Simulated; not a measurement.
# Th4Ag8, PBE: a self-consistent calculation at fixed positions

Program: an electronic-structure code (development build), plane waves with its own PAW datasets. The cell is strained, with displaced atoms. It was generated, and needn't be a real material.

## Input

Lengths are in Å, energies in eV and positions fractional. Keys for the starting density, mixing and convergence are left out.

```yaml
crystal:
  lattice:
    - [2.356783, 4.281494, -6.815208]
    - [-2.457085, 4.25611, -0.052014]
    - [2.571595, 4.238929, 6.866075]
  atoms:
    - { symbol: Th, position: [0.005564, 0.99925, 0.00342] }
    - { symbol: Th, position: [0.508352, 0.994353, 0.511323] }
    - { symbol: Th, position: [0.246453, 0.01174, 0.747165] }
    - { symbol: Th, position: [0.748777, 0.00348, 0.252854] }
    - { symbol: Ag, position: [0.037957, 0.336097, 0.290075] }
    - { symbol: Ag, position: [0.532802, 0.338046, 0.787887] }
    - { symbol: Ag, position: [0.288306, 0.365863, 0.03205] }
    - { symbol: Ag, position: [0.788891, 0.333328, 0.546356] }
    - { symbol: Ag, position: [0.205151, 0.666284, 0.452134] }
    - { symbol: Ag, position: [0.705598, 0.690241, 0.950179] }
    - { symbol: Ag, position: [0.445823, 0.690818, 0.192298] }
    - { symbol: Ag, position: [0.969115, 0.653627, 0.705053] }
kpoints:
  mp_grid: { grid: [3, 4, 3], shift: [0.5, 0.0, 0.0] }
magnetization:
  spin_polarized: false
scf:
  occupations: { method: fermi_dirac }
  lower_state_search: "off"
hamiltonian:
  pseudopotentials: { kind: paw }
  xc: pbe
basis:
  ecutwfc: 420
```

## Result

- Free energy: -113661.1272 eV per cell, -9471.7606 eV per atom (its zero depends on the PAW datasets)
- Energy extrapolated to zero smearing: -113660.9777 eV per cell
- Valence electrons: 200
- k-points at the start of the run: 19
- Spin: not polarised

Electrons near each atom are the smooth valence density's integral over a sphere (radii in Å: Th 1.40, Ag 1.40). The spheres may overlap, only waves up to 11 Å⁻¹ are summed, and the values aren't ionic charges.

| Atom | Electrons |
|---|---|
| Th 1 | 8.49 |
| Th 2 | 8.49 |
| Th 3 | 8.51 |
| Th 4 | 8.47 |
| Ag 5 | 18.11 |
| Ag 6 | 18.12 |
| Ag 7 | 18.14 |
| Ag 8 | 18.11 |
| Ag 9 | 18.12 |
| Ag 10 | 18.11 |
| Ag 11 | 18.11 |
| Ag 12 | 18.14 |

Long-wave Fourier components of the smooth valence density, as the integral over the cell of the density times exp(-iG·r), in electrons:

| h k l | d, Å | Re | Im |
|---|---|---|---|
| 0 0 1 | 7.315 | 1.10 | 2.74 |
| 1 0 0 | 7.158 | 0.81 | -2.87 |
| 1 0 -1 | 6.838 | -1.66 | -0.15 |
| 1 1 0 | 4.656 | -0.70 | 3.04 |
| 0 1 1 | 4.593 | 2.32 | 1.38 |
| 1 0 1 | 4.263 | -36.1 | -4.58 |
| 1 1 1 | 4.258 | -33.7 | -1.21 |
| 0 1 0 | 4.256 | -35.4 | 3.15 |
| 1 0 -2 | 4.061 | -1.90 | -1.40 |
| 2 0 -1 | 3.980 | -2.09 | 0.56 |
| 1 1 -1 | 3.664 | 1.65 | 2.99 |
| 0 0 2 | 3.658 | 0.40 | -1.66 |
| 2 1 0 | 3.625 | 1.30 | -3.77 |
| 0 1 2 | 3.604 | -0.20 | 3.52 |

This state isn't known to be the ground state.
